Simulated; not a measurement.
# Cd4Ge4Li8S16, a composed functional: a self-consistent calculation at fixed positions

Program: an electronic-structure code (development build), plane waves with its own PAW datasets. The cell is strained, with displaced atoms. It was generated, and needn't be a real material.

## Input

Lengths are in Å, energies in eV and positions fractional. Keys for the starting density, mixing and convergence are left out.

```yaml
crystal:
  lattice:
    - [7.627704, 0.001547, 0.017589]
    - [0.00137, 6.732575, -0.022841]
    - [0.028956, -0.042475, 12.573434]
  atoms:
    - { symbol: Cd, position: [0.992714, 0.856363, 0.184366] }
    - { symbol: Cd, position: [0.027009, 0.859898, 0.688745] }
    - { symbol: Cd, position: [0.495026, 0.165827, 0.436711] }
    - { symbol: Cd, position: [0.49775, 0.149478, 0.934755] }
    - { symbol: Ge, position: [0.502798, 0.83153, 0.183261] }
    - { symbol: Ge, position: [0.494823, 0.823859, 0.681823] }
    - { symbol: Ge, position: [0.00731, 0.169029, 0.440136] }
    - { symbol: Ge, position: [0.997748, 0.150317, 0.927712] }
    - { symbol: Li, position: [0.761025, 0.675235, 0.431038] }
    - { symbol: Li, position: [0.750215, 0.678077, 0.940789] }
    - { symbol: Li, position: [0.725417, 0.34313, 0.188288] }
    - { symbol: Li, position: [0.750436, 0.322677, 0.691546] }
    - { symbol: Li, position: [0.251679, 0.666821, 0.447226] }
    - { symbol: Li, position: [0.251271, 0.657057, 0.944] }
    - { symbol: Li, position: [0.250162, 0.328046, 0.185433] }
    - { symbol: Li, position: [0.249586, 0.318029, 0.681767] }
    - { symbol: S, position: [0.008897, 0.857505, 0.376374] }
    - { symbol: S, position: [0.007529, 0.872063, 0.893044] }
    - { symbol: S, position: [0.49774, 0.157088, 0.13423] }
    - { symbol: S, position: [0.500752, 0.144884, 0.632566] }
    - { symbol: S, position: [0.733357, 0.668412, 0.132931] }
    - { symbol: S, position: [0.73245, 0.666642, 0.640811] }
    - { symbol: S, position: [0.764785, 0.341327, 0.373822] }
    - { symbol: S, position: [0.769037, 0.323259, 0.87494] }
    - { symbol: S, position: [0.268834, 0.674484, 0.119699] }
    - { symbol: S, position: [0.268489, 0.673509, 0.624961] }
    - { symbol: S, position: [0.23429, 0.340196, 0.379475] }
    - { symbol: S, position: [0.216894, 0.336609, 0.873855] }
    - { symbol: S, position: [0.492161, 0.805269, 0.3603] }
    - { symbol: S, position: [0.505096, 0.802229, 0.849454] }
    - { symbol: S, position: [0.998954, 0.187569, 0.120206] }
    - { symbol: S, position: [0.991685, 0.193042, 0.615581] }
kpoints:
  mp_grid: { grid: [3, 3, 2], shift: [0.5, 0.5, 0.0] }
magnetization:
  spin_polarized: false
scf:
  occupations: { method: fermi_dirac }
  lower_state_search: "off"
hamiltonian:
  pseudopotentials: { kind: paw }
  xc: { exchange: { slater: 0.26, pbe: 0.74 }, correlation: pbe }
basis:
  ecutwfc: 420
```

## Result

- Free energy: -65757.8109 eV per cell, -2054.9316 eV per atom (its zero depends on the PAW datasets)
- Energy extrapolated to zero smearing: -65757.8109 eV per cell
- Valence electrons: 256
- k-points at the start of the run: 10
- Spin: not polarised

Electrons near each atom are the smooth valence density's integral over a sphere (radii in Å: Cd 1.40, Ge 1.40, Li 1.40, S 1.32). The spheres may overlap, only waves up to 11 Å⁻¹ are summed, and the values aren't ionic charges.

| Atom | Electrons |
|---|---|
| Cd 1 | 18.94 |
| Cd 2 | 18.83 |
| Cd 3 | 18.85 |
| Cd 4 | 18.78 |
| Ge 5 | 13.36 |
| Ge 6 | 13.65 |
| Ge 7 | 13.27 |
| Ge 8 | 13.71 |
| Li 9 | 2.91 |
| Li 10 | 2.88 |
| Li 11 | 3.13 |
| Li 12 | 3.15 |
| Li 13 | 3.15 |
| Li 14 | 3.07 |
| Li 15 | 3.04 |
| Li 16 | 3.03 |
| S 17 | 5.42 |
| S 18 | 5.71 |
| S 19 | 5.39 |
| S 20 | 5.41 |
| S 21 | 5.48 |
| S 22 | 5.41 |
| S 23 | 5.34 |
| S 24 | 5.42 |
| S 25 | 5.41 |
| S 26 | 5.55 |
| S 27 | 5.43 |
| S 28 | 5.40 |
| S 29 | 5.38 |
| S 30 | 5.49 |
| S 31 | 5.37 |
| S 32 | 5.45 |

Long-wave Fourier components of the smooth valence density, as the integral over the cell of the density times exp(-iG·r), in electrons:

| h k l | d, Å | Re | Im |
|---|---|---|---|
| 0 0 1 | 12.573 | 0.08 | 1.25 |
| 1 0 0 | 7.628 | -0.23 | -4.00 |
| 0 1 0 | 6.732 | 58.0 | -1.33 |
| 1 0 1 | 6.535 | 4.39 | 3.83 |
| 1 0 -1 | 6.508 | -2.18 | 2.41 |
| 0 0 2 | 6.287 | -2.17 | -0.71 |
| 0 1 -1 | 5.952 | 2.39 | 0.07 |
| 0 1 1 | 5.918 | 3.41 | 4.34 |
| 1 1 0 | 5.049 | 6.55 | 5.32 |
| 1 -1 0 | 5.046 | 3.64 | -9.73 |
| 1 0 2 | 4.862 | -10.7 | -10.4 |
| 1 0 -2 | 4.840 | -9.00 | 6.89 |
| 1 -1 1 | 4.697 | 0.14 | -2.30 |
| 1 1 -1 | 4.688 | -4.29 | -1.44 |

This state isn't known to be the ground state.
